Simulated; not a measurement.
# STa, PBE: a self-consistent calculation at fixed positions

Program: an electronic-structure code (development build), plane waves with its own PAW datasets. The cell is a known structure type with other elements put in, at an estimated volume. It was generated, and needn't be a real material.

## Input

Lengths are in Å, energies in eV and positions fractional. Keys for the starting density, mixing and convergence are left out.

```yaml
crystal:
  lattice:
    - [3.400364, 0.0, 0.0]
    - [-1.700182, 2.944807, 0.0]
    - [0.0, 0.0, 3.248109]
  atoms:
    - { symbol: S, position: [0.3333, 0.6667, 0.5] }
    - { symbol: Ta, position: [0.0, 0.0, 0.0] }
kpoints:
  mp_grid: { grid: [6, 6, 6], shift: [0.0, 0.0, 0.5] }
magnetization:
  spin_polarized: false
scf:
  occupations: { method: fermi_dirac }
  lower_state_search: "off"
hamiltonian:
  pseudopotentials: { kind: paw }
  xc: pbe
basis:
  ecutwfc: 420
```

## Result

- Free energy: -10835.6228 eV per cell, -5417.8114 eV per atom (its zero depends on the PAW datasets)
- Energy extrapolated to zero smearing: -10835.6011 eV per cell
- Valence electrons: 19
- k-points at the start of the run: 39
- Spin: not polarised

Electrons near each atom are the smooth valence density's integral over a sphere (radii in Å: S 1.32, Ta 1.40). The spheres may overlap, only waves up to 11 Å⁻¹ are summed, and the values aren't ionic charges.

| Atom | Electrons |
|---|---|
| S 1 | 5.73 |
| Ta 2 | 11.29 |

Long-wave Fourier components of the smooth valence density, as its integral over the cell times exp(-iG·r), in electrons:

| h k l | d, Å | Re | Im |
|---|---|---|---|
| 0 0 1 | 3.248 | 4.29 | 0.00 |
| 0 1 0 | 2.945 | 5.13 | 2.13 |
| 1 0 0 | 2.945 | 5.13 | -2.13 |
| 1 -1 0 | 2.945 | 5.13 | 2.13 |
| 0 1 1 | 2.182 | 4.66 | -1.04 |
| 0 1 -1 | 2.182 | 4.66 | -1.04 |
| 1 0 1 | 2.182 | 4.66 | 1.04 |
| 1 0 -1 | 2.182 | 4.66 | 1.04 |
| 1 -1 1 | 2.182 | 4.66 | -1.04 |
| 1 -1 -1 | 2.182 | 4.66 | -1.04 |
| 1 1 0 | 1.700 | 2.62 | 0.00 |
| 1 -2 0 | 1.700 | 2.62 | 0.00 |
| 2 -1 0 | 1.700 | 2.62 | 0.00 |
| 0 0 2 | 1.624 | 2.18 | 0.00 |

This state isn't known to be the ground state.
